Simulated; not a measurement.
# B2Ag, a composed functional: a self-consistent calculation at fixed positions

Program: an electronic-structure code (development build), plane waves with its own PAW datasets. The cell is strained, with displaced atoms. It was generated, and needn't be a real material.

## Input

Lengths are in Å, energies in eV and positions fractional. Keys for the starting density, mixing and convergence are left out.

```yaml
crystal:
  lattice:
    - [3.00187, -0.000955, 0.054015]
    - [-1.501763, 2.615906, 0.037559]
    - [0.058336, 0.080519, 3.323168]
  atoms:
    - { symbol: B, position: [0.334418, 0.621494, 0.503401] }
    - { symbol: B, position: [0.724246, 0.395669, 0.509061] }
    - { symbol: Ag, position: [0.970924, 0.029304, 0.946462] }
kpoints:
  mp_grid: { grid: [5, 4, 4], shift: [0, 0, 0] }
magnetization:
  spin_polarized: false
scf:
  occupations: { method: gaussian, width: 0.2437 }
hamiltonian:
  pseudopotentials: { kind: paw }
  xc: { exchange: pbesol, correlation: pbesol, exx: { coeff: 0.051 } }
basis:
  ecutwfc: 420
```

## Result

The hybrid ran on the mesh above. Its free energy and density were then corrected to a 7×7×5 mesh, by adding the change that a PBEsol run showed between the two meshes.

- Free energy: -7829.6208 eV per cell, -2609.8736 eV per atom (its zero depends on the PAW datasets)
- Valence electrons: 25
- k-points at the start of the run: 42
- Spin: not polarised

Electrons near each atom are the smooth valence density's integral over a sphere (radii in Å: B 1.15, Ag 1.40). The spheres may overlap, only waves up to 11 Å⁻¹ are summed, and the values aren't ionic charges.

| Atom | Electrons |
|---|---|
| B 1 | 3.55 |
| B 2 | 3.53 |
| Ag 3 | 18.68 |

Long-wave Fourier components of the smooth valence density, as its integral over the cell times exp(-iG·r), in electrons:

| h k l | d, Å | Re | Im |
|---|---|---|---|
| 0 0 1 | 3.319 | 9.38 | 4.57 |
| 0 1 0 | 2.613 | 9.29 | -1.97 |
| 1 -1 0 | 2.604 | 9.73 | 4.14 |
| 1 0 0 | 2.600 | 10.3 | 2.17 |
| 1 0 1 | 2.104 | 8.09 | 4.37 |
| 0 1 1 | 2.104 | 9.91 | 1.26 |
| 1 -1 1 | 2.055 | 6.97 | 5.56 |
| 1 -1 -1 | 2.042 | 8.93 | 0.23 |
| 0 1 -1 | 2.006 | 8.17 | -4.21 |
| 1 0 -1 | 1.994 | 8.53 | -1.32 |
| 0 0 2 | 1.659 | 5.41 | 3.81 |
| 1 -2 0 | 1.508 | 4.38 | 2.66 |
| 1 1 0 | 1.505 | 5.11 | -0.01 |
| 2 -1 0 | 1.500 | 4.11 | 2.68 |

This state isn't known to be the ground state.
